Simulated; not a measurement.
# CdGeNa2Se4, a composed functional: a self-consistent calculation at fixed positions

Program: an electronic-structure code (development build), plane waves with its own PAW datasets. The cell is a known structure type with other elements put in, at an estimated volume. It was generated, and needn't be a real material.

## Input

Lengths are in Å, energies in eV and positions fractional. Keys for the starting density, mixing and convergence are left out.

```yaml
crystal:
  lattice:
    - [4.777189, 4.848728, 0.0]
    - [4.777189, -4.848728, 0.0]
    - [4.784497, 0.0, -4.812979]
  atoms:
    - { symbol: Cd, position: [0.0054, 0.9946, 0.5] }
    - { symbol: Ge, position: [0.25505, 0.74495, 0.0] }
    - { symbol: Na, position: [0.7966, 0.2034, 0.0] }
    - { symbol: Na, position: [0.5373, 0.4627, 0.5] }
    - { symbol: Se, position: [0.6156, 0.8502, 0.9741] }
    - { symbol: Se, position: [0.1498, 0.3844, 0.0259] }
    - { symbol: Se, position: [0.3335, 0.0803, 0.5618] }
    - { symbol: Se, position: [0.9197, 0.6665, 0.4382] }
kpoints:
  mp_grid: { grid: [3, 3, 4], shift: [0.5, 0.5, 0.5] }
magnetization:
  spin_polarized: false
scf:
  occupations: { method: fermi_dirac, width: 0.0162 }
  lower_state_search: "off"
hamiltonian:
  pseudopotentials: { kind: paw }
  xc: { exchange: { rpw86: 0.68, slater: 0.32 }, correlation: pbe }
basis:
  ecutwfc: 420
```

## Result

- Free energy: -37283.5370 eV per cell, -4660.4421 eV per atom (its zero depends on the PAW datasets)
- Energy extrapolated to zero smearing: -37283.5370 eV per cell
- Valence electrons: 116
- k-points at the start of the run: 12
- Spin: not polarised

Electrons near each atom are the smooth valence density's integral over a sphere (radii in Å: Cd 1.40, Ge 1.40, Na 1.40, Se 1.40). The spheres may overlap, only waves up to 11 Å⁻¹ are summed, and the values aren't ionic charges.

| Atom | Electrons |
|---|---|
| Cd 1 | 18.84 |
| Ge 2 | 12.90 |
| Na 3 | 8.23 |
| Na 4 | 8.34 |
| Se 5 | 15.02 |
| Se 6 | 15.02 |
| Se 7 | 15.02 |
| Se 8 | 15.02 |

Long-wave Fourier components of the smooth valence density, as its integral over the cell times exp(-iG·r), in electrons:

| h k l | d, Å | Re | Im |
|---|---|---|---|
| 1 0 1 | 5.560 | -11.1 | -13.2 |
| 0 1 1 | 5.560 | -11.1 | 13.2 |
| 0 1 0 | 5.554 | 14.6 | 10.7 |
| 1 0 0 | 5.554 | 14.6 | -10.7 |
| 1 -1 0 | 4.849 | 7.62 | 0.25 |
| 0 0 1 | 4.813 | -3.52 | 0.00 |
| 1 1 1 | 4.777 | -3.60 | 0.00 |
| 1 -1 1 | 3.416 | -34.0 | 53.5 |
| 1 -1 -1 | 3.416 | -34.0 | 53.5 |
| 2 0 1 | 3.403 | -39.2 | -36.3 |
| 0 2 1 | 3.403 | -39.2 | 36.3 |
| 1 1 2 | 3.393 | -4.46 | 0.00 |
| 1 1 0 | 3.388 | -4.56 | 0.00 |
| 2 -1 1 | 2.918 | -10.7 | -4.17 |

This state isn't known to be the ground state.
